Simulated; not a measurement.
# NiSbY, a composed functional: a self-consistent calculation at fixed positions

Program: an electronic-structure code (development build), plane waves with its own PAW datasets. The cell is a known structure type with other elements put in, then strained and with its atoms displaced. It was generated, and needn't be a real material.

## Input

Lengths are in Å, energies in eV and positions fractional. Keys for the starting density, mixing and convergence are left out.

```yaml
crystal:
  lattice:
    - [-0.027858, 3.091414, 3.087921]
    - [3.04462, 0.003241, 3.056823]
    - [3.058222, 3.073917, -0.010361]
  atoms:
    - { symbol: Ni, position: [0.255589, 0.262578, 0.255686] }
    - { symbol: Sb, position: [0.00994, 0.009389, 0.004532] }
    - { symbol: "Y", position: [0.497555, 0.490701, 0.493695] }
kpoints:
  mp_grid: { grid: [5, 5, 5], shift: [0.5, 0.0, 0.0] }
magnetization:
  spin_polarized: false
scf:
  occupations: { method: fermi_dirac }
  lower_state_search: "off"
hamiltonian:
  pseudopotentials: { kind: paw }
  xc: { exchange: b88, correlation: none }
basis:
  ecutwfc: 420
```

## Result

- Free energy: -16051.9126 eV per cell, -5350.6375 eV per atom (its zero depends on the PAW datasets)
- Energy extrapolated to zero smearing: -16051.9107 eV per cell
- Valence electrons: 44
- k-points at the start of the run: 63
- Spin: not polarised

Electrons near each atom are the smooth valence density's integral over a sphere (radii in Å: Ni 1.38, Sb 1.40, Y 1.40). The spheres may overlap, only waves up to 11 Å⁻¹ are summed, and the values aren't ionic charges.

| Atom | Electrons |
|---|---|
| Ni 1 | 18.00 |
| Sb 2 | 13.44 |
| Y 3 | 9.17 |

Long-wave Fourier components of the smooth valence density, as the integral over the cell of the density times exp(-iG·r), in electrons:

| h k l | d, Å | Re | Im |
|---|---|---|---|
| 1 0 0 | 3.580 | 3.29 | -15.5 |
| 0 0 1 | 3.553 | 3.29 | -15.3 |
| 1 1 1 | 3.537 | 5.97 | 12.3 |
| 0 1 0 | 3.532 | 2.64 | -15.6 |
| 1 0 1 | 3.081 | 0.72 | 0.46 |
| 1 1 0 | 3.077 | 0.73 | 0.88 |
| 0 1 1 | 3.065 | 0.72 | 1.32 |
| 1 0 -1 | 2.186 | 21.1 | -0.29 |
| 2 1 1 | 2.185 | 20.7 | -3.01 |
| 1 -1 0 | 2.178 | 21.0 | 0.33 |
| 0 1 -1 | 2.170 | 20.9 | -0.62 |
| 1 1 2 | 2.168 | 20.5 | -2.71 |
| 1 2 1 | 2.157 | 20.3 | -3.30 |
| 2 1 0 | 1.866 | 4.26 | 8.49 |

This state isn't known to be the ground state. Spin polarisation was switched off, and a magnetic state may lie much lower.
